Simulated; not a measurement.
# As4Th2, a composed functional: a self-consistent calculation at fixed positions

Program: an electronic-structure code (development build), plane waves with its own PAW datasets. The cell matches entry 9008345 of the Crystallography Open Database, at 0.984 times its volume per atom.

## Input

Lengths are in Å, energies in eV and positions fractional. Keys for the starting density, mixing and convergence are left out.

```yaml
crystal:
  lattice:
    - [4.064081, 0.0, 0.0]
    - [0.0, 4.064081, 0.0]
    - [0.0, 0.0, 8.529001]
  atoms:
    - { symbol: As, position: [0.0, 0.0, 0.0] }
    - { symbol: As, position: [0.5, 0.5, 0.0] }
    - { symbol: As, position: [0.5, 0.0, 0.64] }
    - { symbol: As, position: [0.0, 0.5, 0.36] }
    - { symbol: Th, position: [0.5, 0.0, 0.28] }
    - { symbol: Th, position: [0.0, 0.5, 0.72] }
kpoints:
  mp_grid: { grid: [5, 5, 2], shift: [0.0, 0.0, 0.5] }
magnetization:
  spin_polarized: false
scf:
  occupations: { method: fermi_dirac }
  lower_state_search: "off"
hamiltonian:
  pseudopotentials: { kind: paw }
  xc: { exchange: { b88: 0.6, pbe: 0.4 }, correlation: pbesol }
basis:
  ecutwfc: 420
```

## Result

- Free energy: -46045.2166 eV per cell, -7674.2028 eV per atom (its zero depends on the PAW datasets)
- Energy extrapolated to zero smearing: -46045.1779 eV per cell
- Valence electrons: 84
- k-points at the start of the run: 6
- Spin: not polarised

Electrons near each atom are the smooth valence density's integral over a sphere (radii in Å: As 1.40, Th 1.40). The spheres may overlap, only waves up to 11 Å⁻¹ are summed, and the values aren't ionic charges.

| Atom | Electrons |
|---|---|
| As 1 | 14.02 |
| As 2 | 14.02 |
| As 3 | 14.28 |
| As 4 | 14.28 |
| Th 5 | 8.58 |
| Th 6 | 8.58 |

Long-wave Fourier components of the smooth valence density, as its integral over the cell times exp(-iG·r), in electrons:

| h k l | d, Å | Re | Im |
|---|---|---|---|
| 0 0 1 | 8.529 | 6.36 | 0.00 |
| 0 0 2 | 4.264 | 7.30 | 0.00 |
| 0 1 1 | 3.669 | 0.00 | 6.96 |
| 0 1 -1 | 3.669 | 0.00 | -6.96 |
| 1 0 1 | 3.669 | 0.00 | -6.96 |
| 1 0 -1 | 3.669 | 0.00 | 6.96 |
| 0 1 2 | 2.942 | 0.00 | -17.0 |
| 0 1 -2 | 2.942 | 0.00 | 17.0 |
| 1 0 2 | 2.942 | 0.00 | 17.0 |
| 1 0 -2 | 2.942 | 0.00 | -17.0 |
| 1 1 0 | 2.874 | -6.97 | 0.00 |
| 1 -1 0 | 2.874 | -6.97 | 0.00 |
| 0 0 3 | 2.843 | 40.0 | 0.00 |
| 1 1 1 | 2.723 | 32.0 | 0.00 |

This state isn't known to be the ground state.
